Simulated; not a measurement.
# TlBaP2Ga8, a composed functional: a self-consistent calculation at fixed positions

Program: an electronic-structure code (development build), plane waves with its own PAW datasets. The cell is a known structure type with other elements put in, at an estimated volume. It was generated, and needn't be a real material.

## Input

Lengths are in Å, energies in eV and positions fractional. Keys for the starting density, mixing and convergence are left out.

```yaml
crystal:
  lattice:
    - [4.607289, 2.935223, 0.0]
    - [4.607289, -2.935223, 0.0]
    - [0.770513, 0.0, -8.889209]
  atoms:
    - { symbol: Tl, position: [0.0, 0.0, 0.0] }
    - { symbol: Ba, position: [0.0, 0.0, 0.5] }
    - { symbol: P, position: [0.36962, 0.36962, 0.80495] }
    - { symbol: P, position: [0.63038, 0.63038, 0.19505] }
    - { symbol: Ga, position: [0.2314, 0.2314, 0.9527] }
    - { symbol: Ga, position: [0.7686, 0.7686, 0.0473] }
    - { symbol: Ga, position: [0.3175, 0.3175, 0.6172] }
    - { symbol: Ga, position: [0.6825, 0.6825, 0.3828] }
    - { symbol: Ga, position: [0.7288, 0.2294, 0.826] }
    - { symbol: Ga, position: [0.7706, 0.2712, 0.174] }
    - { symbol: Ga, position: [0.2712, 0.7706, 0.174] }
    - { symbol: Ga, position: [0.2294, 0.7288, 0.826] }
kpoints:
  mp_grid: { grid: [4, 4, 2], shift: [0.0, 0.0, 0.5] }
magnetization:
  spin_polarized: false
scf:
  occupations: { method: cold, width: 0.0452 }
  lower_state_search: "off"
hamiltonian:
  pseudopotentials: { kind: paw }
  xc: { exchange: rpbe, correlation: pbe }
basis:
  ecutwfc: 420
```

## Result

- Free energy: -49202.5572 eV per cell, -4100.2131 eV per atom (its zero depends on the PAW datasets)
- Energy extrapolated to zero smearing: -49202.5565 eV per cell
- Valence electrons: 137
- k-points at the start of the run: 10
- Spin: not polarised

Electrons near each atom are the smooth valence density's integral over a sphere (radii in Å: Tl 1.40, Ba 1.40, P 1.39, Ga 1.40). The spheres may overlap, only waves up to 11 Å⁻¹ are summed, and the values aren't ionic charges.

| Atom | Electrons |
|---|---|
| Tl 1 | 13.01 |
| Ba 2 | 7.45 |
| P 3 | 8.05 |
| P 4 | 8.05 |
| Ga 5 | 13.30 |
| Ga 6 | 13.30 |
| Ga 7 | 12.62 |
| Ga 8 | 12.62 |
| Ga 9 | 13.15 |
| Ga 10 | 13.15 |
| Ga 11 | 13.15 |
| Ga 12 | 13.15 |

Long-wave Fourier components of the smooth valence density, as its integral over the cell times exp(-iG·r), in electrons:

| h k l | d, Å | Re | Im |
|---|---|---|---|
| 0 0 1 | 8.889 | 34.2 | 0.00 |
| 0 1 0 | 4.946 | 4.97 | 0.00 |
| 1 0 0 | 4.946 | 4.97 | 0.00 |
| 1 1 0 | 4.590 | 21.5 | 0.00 |
| 0 0 2 | 4.445 | 5.38 | 0.00 |
| 0 1 1 | 4.410 | 34.8 | 0.00 |
| 1 0 1 | 4.410 | 34.8 | 0.00 |
| 0 1 -1 | 4.239 | -12.4 | 0.00 |
| 1 0 -1 | 4.239 | -12.4 | 0.00 |
| 1 1 1 | 4.230 | -11.7 | 0.00 |
| 1 1 -1 | 3.942 | 36.4 | 0.00 |
| 0 1 2 | 3.385 | 10.9 | 0.00 |
| 1 0 2 | 3.385 | 10.9 | 0.00 |
| 1 1 2 | 3.340 | -20.7 | 0.00 |

This state isn't known to be the ground state.
